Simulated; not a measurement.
# Ru2SmSi2, PBE: a self-consistent calculation at fixed positions

Program: an electronic-structure code (development build), plane waves with its own PAW datasets. The cell is a known structure type with other elements put in, then strained and with its atoms displaced. It was generated, and needn't be a real material.

## Input

Lengths are in Å, energies in eV and positions fractional. Keys for the starting density, mixing and convergence are left out.

```yaml
crystal:
  lattice:
    - [-0.010685, 4.12374, 0.041425]
    - [4.132629, -0.010685, 0.020174]
    - [2.036135, 2.005528, -4.990201]
  atoms:
    - { symbol: Ru, position: [0.749182, 0.275401, 0.476663] }
    - { symbol: Ru, position: [0.256543, 0.819286, 0.481558] }
    - { symbol: Sm, position: [0.969292, 0.974931, 0.029796] }
    - { symbol: Si, position: [0.327018, 0.394134, 0.236095] }
    - { symbol: Si, position: [0.602869, 0.570701, 0.765588] }
kpoints:
  mp_grid: { grid: [5, 5, 4], shift: [0.0, 0.5, 0.0] }
magnetization:
  spin_polarized: false
scf:
  occupations: { method: fermi_dirac }
  lower_state_search: "off"
hamiltonian:
  pseudopotentials: { kind: paw }
  xc: pbe
basis:
  ecutwfc: 420
```

## Result

- Free energy: -21272.2789 eV per cell, -4254.4558 eV per atom (its zero depends on the PAW datasets)
- Energy extrapolated to zero smearing: -21271.8958 eV per cell
- Valence electrons: 56
- k-points at the start of the run: 51
- Spin: not polarised

Electrons near each atom are the smooth valence density's integral over a sphere (radii in Å: Ru 1.40, Sm 1.40, Si 1.40). The spheres may overlap, only waves up to 11 Å⁻¹ are summed, and the values aren't ionic charges.

| Atom | Electrons |
|---|---|
| Ru 1 | 15.40 |
| Ru 2 | 15.33 |
| Sm 3 | 13.74 |
| Si 4 | 4.11 |
| Si 5 | 3.69 |

Long-wave Fourier components of the smooth valence density, as its integral over the cell times exp(-iG·r), in electrons:

| h k l | d, Å | Re | Im |
|---|---|---|---|
| 0 0 1 | 5.020 | -13.6 | -5.83 |
| 1 0 0 | 3.841 | 7.59 | 1.51 |
| 0 1 0 | 3.835 | 10.4 | 0.37 |
| 0 1 1 | 3.808 | 4.90 | 0.05 |
| 1 0 1 | 3.787 | 8.50 | -0.49 |
| 1 -1 0 | 2.927 | -7.73 | -4.70 |
| 1 1 1 | 2.911 | -8.07 | 5.49 |
| 1 0 -1 | 2.625 | 8.01 | 2.97 |
| 0 1 -1 | 2.614 | 5.72 | 3.46 |
| 0 1 2 | 2.588 | 10.9 | -1.55 |
| 1 0 2 | 2.573 | 6.92 | -1.37 |
| 1 1 0 | 2.542 | 22.0 | -2.51 |
| 1 -1 -1 | 2.536 | 22.6 | 3.93 |
| 1 -1 1 | 2.520 | 22.0 | 5.36 |

This state isn't known to be the ground state.
